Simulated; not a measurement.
# NiAg2N2, BLYP +U: a self-consistent calculation at fixed positions

Program: an electronic-structure code (development build), plane waves with its own PAW datasets. The cell is a known structure type with other elements put in, then strained and with its atoms displaced. It was generated, and needn't be a real material.

## Input

Lengths are in Å, energies in eV and positions fractional. Keys for the starting density, mixing and convergence are left out.

```yaml
crystal:
  lattice:
    - [2.879668, 0.016596, 0.012688]
    - [-1.425461, 2.482904, -0.002223]
    - [-1.400229, 0.835159, 7.84561]
  atoms:
    - { symbol: Ni, position: [0.96492, 0.005574, 0.99349] }
    - { symbol: Ag, position: [0.175543, 0.70937, 0.65809] }
    - { symbol: Ag, position: [0.850054, 0.296597, 0.341355] }
    - { symbol: "N", position: [0.383211, 0.624599, 0.122737] }
    - { symbol: "N", position: [0.58256, 0.381269, 0.873462] }
kpoints:
  mp_grid: { grid: [7, 7, 3], shift: [0.5, 0.0, 0.0] }
magnetization:
  spin_polarized: true
scf:
  occupations: { method: fermi_dirac, width: 0.0605 }
hamiltonian:
  pseudopotentials: { kind: paw }
  xc: blyp
  hubbard:
    projectors: all-electron-ortho-atomic
    sites: [{ species: Ni, l: d, u_eff: 4.46 }]
    double_counting: amf
basis:
  ecutwfc: 420
```

## Result

- Free energy: -21827.0085 eV per cell, -4365.4017 eV per atom (its zero depends on the PAW datasets)
- Energy extrapolated to zero smearing: -21827.0002 eV per cell
- Valence electrons: 66
- k-points at the start of the run: 74
- Spin: collinear, with every site's spin moment under 0.01 μB

Electrons near each atom are the smooth valence density's integral over a sphere (radii in Å: Ni 1.38, Ag 1.40, N 1.02). The spheres may overlap, only waves up to 11 Å⁻¹ are summed, and the values aren't ionic charges.

| Atom | Electrons |
|---|---|
| Ni 1 | 18.90 |
| Ag 2 | 18.16 |
| Ag 3 | 18.14 |
| N 4 | 4.85 |
| N 5 | 4.91 |

Eigenvalues of the Hubbard occupation matrices (spin up; spin down):

- Ni 1 3d: 0.57 0.59 0.98 0.99 0.99; 0.57 0.59 0.98 0.99 0.99

Long-wave Fourier components of the smooth valence density, as its integral over the cell times exp(-iG·r), in electrons:

| h k l | d, Å | Re | Im |
|---|---|---|---|
| 0 0 1 | 7.850 | 4.47 | 0.74 |
| 0 0 2 | 3.925 | 3.01 | 1.18 |
| 0 0 3 | 2.617 | 30.5 | 1.51 |
| 1 0 0 | 2.494 | 18.6 | 1.27 |
| 0 1 0 | 2.476 | 2.27 | -0.25 |
| 1 -1 -1 | 2.466 | 15.0 | 1.80 |
| 1 0 -1 | 2.446 | -10.2 | 3.82 |
| 0 1 1 | 2.439 | -2.05 | 0.30 |
| 1 -1 0 | 2.430 | -7.66 | 4.41 |
| 1 0 1 | 2.313 | 14.8 | 1.72 |
| 0 1 -1 | 2.292 | 25.3 | -1.11 |
| 1 -1 -2 | 2.281 | 18.9 | 0.66 |
| 0 1 2 | 2.205 | 33.3 | 0.25 |
| 1 0 -2 | 2.204 | 24.7 | 0.88 |

This state isn't known to be the ground state.
